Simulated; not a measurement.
# Ta3S3, revPBE0: a self-consistent calculation at fixed positions

Program: an electronic-structure code (development build), plane waves with its own PAW datasets. The cell is a known structure type with other elements put in, then strained and with its atoms displaced. It was generated, and needn't be a real material.

## Input

Lengths are in Å, energies in eV and positions fractional. Keys for the starting density, mixing and convergence are left out.

```yaml
crystal:
  lattice:
    - [3.018243, 5.23331, 0.00051]
    - [-3.018833, 5.233651, 0.001117]
    - [-0.000341, 0.000527, 3.384165]
  atoms:
    - { symbol: Ta, position: [0.005397, 0.99692, 0.036703] }
    - { symbol: S, position: [0.53471, 0.516079, 0.969618] }
    - { symbol: S, position: [0.473715, 0.022501, 0.962372] }
    - { symbol: S, position: [0.97728, 0.493279, 0.95221] }
    - { symbol: Ta, position: [0.325014, 0.366463, 0.5414] }
    - { symbol: Ta, position: [0.646423, 0.690205, 0.49042] }
kpoints:
  mp_grid: { grid: [2, 2, 4], shift: [0, 0, 0] }
magnetization:
  spin_polarized: false
scf:
  occupations: { method: fermi_dirac }
hamiltonian:
  pseudopotentials: { kind: paw }
  xc: revpbe0
basis:
  ecutwfc: 420
```

## Result

The hybrid ran on the mesh above. Its free energy and density were then corrected to a 4×4×5 mesh, by adding the change that a revPBE run showed between the two meshes.

- Free energy: -32521.8529 eV per cell, -5420.3088 eV per atom (its zero depends on the PAW datasets)
- Valence electrons: 57
- k-points at the start of the run: 12
- Spin: not polarised

Electrons near each atom are the smooth valence density's integral over a sphere (radii in Å: Ta 1.40, S 1.32). The spheres may overlap, only waves up to 11 Å⁻¹ are summed, and the values aren't ionic charges.

| Atom | Electrons |
|---|---|
| Ta 1 | 10.60 |
| S 2 | 5.99 |
| S 3 | 5.83 |
| S 4 | 5.83 |
| Ta 5 | 11.36 |
| Ta 6 | 11.71 |

Long-wave Fourier components of the smooth valence density, as its integral over the cell times exp(-iG·r), in electrons:

| h k l | d, Å | Re | Im |
|---|---|---|---|
| 1 1 0 | 5.234 | -3.44 | -1.78 |
| 0 1 0 | 5.230 | -4.91 | 1.74 |
| 1 0 0 | 5.229 | -5.02 | -0.41 |
| 0 0 1 | 3.384 | 1.37 | 2.26 |
| 1 2 0 | 3.021 | 16.7 | -1.39 |
| 2 1 0 | 3.021 | 17.4 | 0.70 |
| 1 -1 0 | 3.018 | 16.7 | 1.75 |
| 1 1 1 | 2.842 | 6.97 | -4.15 |
| 0 1 1 | 2.842 | 11.1 | -4.35 |
| 1 1 -1 | 2.841 | 10.1 | 1.05 |
| 1 0 -1 | 2.841 | 8.07 | 2.78 |
| 1 0 1 | 2.841 | 11.3 | -1.57 |
| 0 1 -1 | 2.841 | 7.84 | 1.54 |
| 2 2 0 | 2.617 | 4.21 | 0.61 |

This state isn't known to be the ground state.
